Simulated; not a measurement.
# Fe3Sn3, PBE: a self-consistent calculation at fixed positions

Program: an electronic-structure code (development build), plane waves with its own PAW datasets. The cell is strained, with displaced atoms. It was generated, and needn't be a real material.

## Input

Lengths are in Å, energies in eV and positions fractional. Keys for the starting density, mixing and convergence are left out.

```yaml
crystal:
  lattice:
    - [5.228662, -0.077714, -0.021066]
    - [-2.681633, 4.534657, -0.088638]
    - [-0.017821, -0.096873, 4.440146]
  atoms:
    - { symbol: Fe, position: [0.456017, 0.00018, 0.979275] }
    - { symbol: Fe, position: [0.48979, 0.506197, 0.933773] }
    - { symbol: Fe, position: [0.006266, 0.521464, 0.97018] }
    - { symbol: Sn, position: [0.337984, 0.657319, 0.488479] }
    - { symbol: Sn, position: [0.672714, 0.354404, 0.49422] }
    - { symbol: Sn, position: [0.020551, 0.990663, 0.012847] }
kpoints:
  mp_grid: { grid: [4, 4, 4], shift: [0.5, 0.0, 0.5] }
magnetization:
  spin_polarized: false
scf:
  occupations: { method: fermi_dirac }
  lower_state_search: "off"
hamiltonian:
  pseudopotentials: { kind: paw }
  xc: pbe
basis:
  ecutwfc: 420
```

## Result

- Free energy: -31512.0524 eV per cell, -5252.0087 eV per atom (its zero depends on the PAW datasets)
- Energy extrapolated to zero smearing: -31511.8482 eV per cell
- Valence electrons: 90
- k-points at the start of the run: 32
- Spin: not polarised

Electrons near each atom are the smooth valence density's integral over a sphere (radii in Å: Fe 1.40, Sn 1.40). The spheres may overlap, only waves up to 11 Å⁻¹ are summed, and the values aren't ionic charges.

| Atom | Electrons |
|---|---|
| Fe 1 | 16.06 |
| Fe 2 | 16.05 |
| Fe 3 | 16.02 |
| Sn 4 | 12.48 |
| Sn 5 | 12.46 |
| Sn 6 | 12.55 |

Long-wave Fourier components of the smooth valence density, as the integral over the cell of the density times exp(-iG·r), in electrons:

| h k l | d, Å | Re | Im |
|---|---|---|---|
| 1 -1 0 | 4.578 | -11.7 | -5.72 |
| 0 1 0 | 4.491 | -15.3 | 3.44 |
| 1 0 0 | 4.460 | -13.2 | -6.17 |
| 0 0 1 | 4.437 | 28.8 | 7.87 |
| 0 1 -1 | 3.228 | 8.14 | 7.85 |
| 1 -1 1 | 3.209 | 3.79 | -3.96 |
| 1 0 -1 | 3.193 | 6.01 | -1.51 |
| 1 -1 -1 | 3.163 | 3.13 | -5.65 |
| 1 0 1 | 3.100 | 6.75 | -9.93 |
| 0 1 1 | 3.089 | 7.41 | -3.43 |
| 1 -2 0 | 2.632 | 10.7 | -3.19 |
| 2 -1 0 | 2.613 | 8.96 | 0.55 |
| 1 1 0 | 2.565 | 11.1 | -2.26 |
| 1 -2 1 | 2.299 | -14.4 | -8.12 |

This state isn't known to be the ground state. Spin polarisation was switched off, and a magnetic state may lie much lower.
